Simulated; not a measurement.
# Sm2Ni2K2O6, r2SCAN: a self-consistent calculation at fixed positions

Program: an electronic-structure code (development build), plane waves with its own PAW datasets. The cell is a known structure type with other elements put in, then strained and with its atoms displaced. It was generated, and needn't be a real material.

## Input

Lengths are in Å, energies in eV and positions fractional. Keys for the starting density, mixing and convergence are left out.

```yaml
crystal:
  lattice:
    - [-0.013037, 3.725416, 0.024919]
    - [6.204262, -1.884448, -0.066256]
    - [1.818646, -0.051218, -6.83811]
  atoms:
    - { symbol: Sm, position: [0.653223, 0.299354, 0.923923] }
    - { symbol: Sm, position: [0.354708, 0.698418, 0.082696] }
    - { symbol: Ni, position: [0.009577, 0.011911, 0.217904] }
    - { symbol: Ni, position: [0.990424, 0.989896, 0.783065] }
    - { symbol: K, position: [0.35984, 0.715716, 0.567907] }
    - { symbol: K, position: [0.64534, 0.285211, 0.432858] }
    - { symbol: O, position: [0.835188, 0.66283, 0.869813] }
    - { symbol: O, position: [0.157325, 0.333282, 0.135608] }
    - { symbol: O, position: [0.498494, 0.995708, 0.790154] }
    - { symbol: O, position: [0.501437, 0.012903, 0.197756] }
    - { symbol: O, position: [0.152661, 0.308019, 0.726192] }
    - { symbol: O, position: [0.842486, 0.691481, 0.277394] }
kpoints:
  mp_grid: { grid: [5, 3, 3], shift: [0.5, 0.0, 0.5] }
magnetization:
  spin_polarized: false
scf:
  occupations: { method: fermi_dirac }
  lower_state_search: standard
hamiltonian:
  pseudopotentials: { kind: paw }
  xc: r2scan
basis:
  ecutwfc: 500
```

## Result

- Free energy: -34704.0772 eV per cell, -2892.0064 eV per atom (its zero depends on the PAW datasets)
- Energy extrapolated to zero smearing: -34703.8052 eV per cell
- Valence electrons: 122
- k-points at the start of the run: 23
- Spin: not polarised

Electrons near each atom are the smooth valence density's integral over a sphere (radii in Å: Sm 1.40, Ni 1.38, K 1.40, O 0.95). The spheres may overlap, only waves up to 11 Å⁻¹ are summed, and the values aren't ionic charges.

| Atom | Electrons |
|---|---|
| Sm 1 | 13.94 |
| Sm 2 | 13.90 |
| Ni 3 | 18.47 |
| Ni 4 | 18.44 |
| K 5 | 7.96 |
| K 6 | 7.97 |
| O 7 | 5.74 |
| O 8 | 5.75 |
| O 9 | 5.80 |
| O 10 | 5.81 |
| O 11 | 5.71 |
| O 12 | 5.72 |

Long-wave Fourier components of the smooth valence density, as its integral over the cell times exp(-iG·r), in electrons:

| h k l | d, Å | Re | Im |
|---|---|---|---|
| 0 0 1 | 6.822 | 26.0 | -0.46 |
| 0 1 0 | 5.976 | 22.9 | -0.62 |
| 0 1 1 | 5.236 | 8.61 | -0.10 |
| 0 1 -1 | 4.000 | -2.65 | -0.72 |
| 1 -1 0 | 3.560 | 10.4 | 0.49 |
| 1 0 0 | 3.553 | 10.8 | 0.63 |
| 0 0 2 | 3.411 | -26.5 | -0.69 |
| 0 1 2 | 3.372 | -23.8 | -0.40 |
| 1 -1 -1 | 3.282 | -0.40 | 0.24 |
| 1 0 1 | 3.240 | -1.38 | 0.47 |
| 1 0 -1 | 3.069 | 5.29 | 0.26 |
| 0 2 1 | 3.050 | -5.59 | 0.05 |
| 1 -1 1 | 3.043 | 3.77 | -0.19 |
| 0 2 0 | 2.988 | 1.54 | -1.06 |

This state isn't known to be the ground state.
